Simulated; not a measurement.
# V2Pd4Tb4, a composed functional: a self-consistent calculation at fixed positions

Program: an electronic-structure code (development build), plane waves with its own PAW datasets. The cell is a known structure type with other elements put in, at an estimated volume. It was generated, and needn't be a real material.

## Input

Lengths are in Å, energies in eV and positions fractional. Keys for the starting density, mixing and convergence are left out.

```yaml
crystal:
  lattice:
    - [7.59649561, 0.0, 0.0]
    - [0.0, 7.59649561, 0.0]
    - [0.0, 0.0, 3.79097561]
  atoms:
    - { symbol: V, position: [0.0, 0.0, 0.0] }
    - { symbol: V, position: [0.5, 0.5, 0.0] }
    - { symbol: Pd, position: [0.36806, 0.86806, 0.0] }
    - { symbol: Pd, position: [0.13194, 0.36806, 0.0] }
    - { symbol: Pd, position: [0.63194, 0.13194, 0.0] }
    - { symbol: Pd, position: [0.86806, 0.63194, 0.0] }
    - { symbol: Tb, position: [0.16867, 0.66867, 0.5] }
    - { symbol: Tb, position: [0.33133, 0.16867, 0.5] }
    - { symbol: Tb, position: [0.83133, 0.33133, 0.5] }
    - { symbol: Tb, position: [0.66867, 0.83133, 0.5] }
kpoints:
  mp_grid: { grid: [3, 3, 5], shift: [0.0, 0.0, 0.5] }
magnetization:
  spin_polarized: false
scf:
  occupations: { method: methfessel_paxton, width: 0.011 }
hamiltonian:
  pseudopotentials: { kind: paw }
  xc: { exchange: r2scan, correlation: pbesol }
basis:
  ecutwfc: 500
```

## Result

- Free energy: -73669.7876 eV per cell, -7366.9788 eV per atom (its zero depends on the PAW datasets)
- Energy extrapolated to zero smearing: -73669.7876 eV per cell
- Valence electrons: 174
- k-points at the start of the run: 23 (the crystal's symmetry wasn't imposed)
- Spin: not polarised

Electrons near each atom are the smooth valence density's integral over a sphere (radii in Å: V 1.40, Pd 1.40, Tb 1.40). The spheres may overlap, only waves up to 11 Å⁻¹ are summed, and the values aren't ionic charges.

| Atom | Electrons |
|---|---|
| V 1 | 11.68 |
| V 2 | 11.68 |
| Pd 3 | 17.43 |
| Pd 4 | 17.44 |
| Pd 5 | 17.43 |
| Pd 6 | 17.44 |
| Tb 7 | 16.81 |
| Tb 8 | 16.80 |
| Tb 9 | 16.81 |
| Tb 10 | 16.80 |

Long-wave Fourier components of the smooth valence density, as its integral over the cell times exp(-iG·r), in electrons:

| h k l | d, Å | Re | Im |
|---|---|---|---|
| 1 1 0 | 5.372 | -21.4 | 0.00 |
| 1 -1 0 | 5.372 | -21.4 | 0.00 |
| 0 2 0 | 3.798 | -13.8 | 0.00 |
| 2 0 0 | 3.798 | -13.8 | 0.00 |
| 0 0 1 | 3.791 | 19.9 | 0.00 |
| 1 2 0 | 3.397 | -0.03 | 0.00 |
| 1 -2 0 | 3.397 | 0.03 | 0.00 |
| 1 1 1 | 3.097 | 6.24 | 0.00 |
| 1 1 -1 | 3.097 | 6.24 | 0.00 |
| 1 -1 1 | 3.097 | 6.20 | 0.00 |
| 1 -1 -1 | 3.097 | 6.21 | 0.00 |
| 2 2 0 | 2.686 | 26.8 | 0.00 |
| 2 -2 0 | 2.686 | 26.9 | 0.00 |
| 0 2 1 | 2.683 | 33.3 | 0.00 |

This state isn't known to be the ground state.
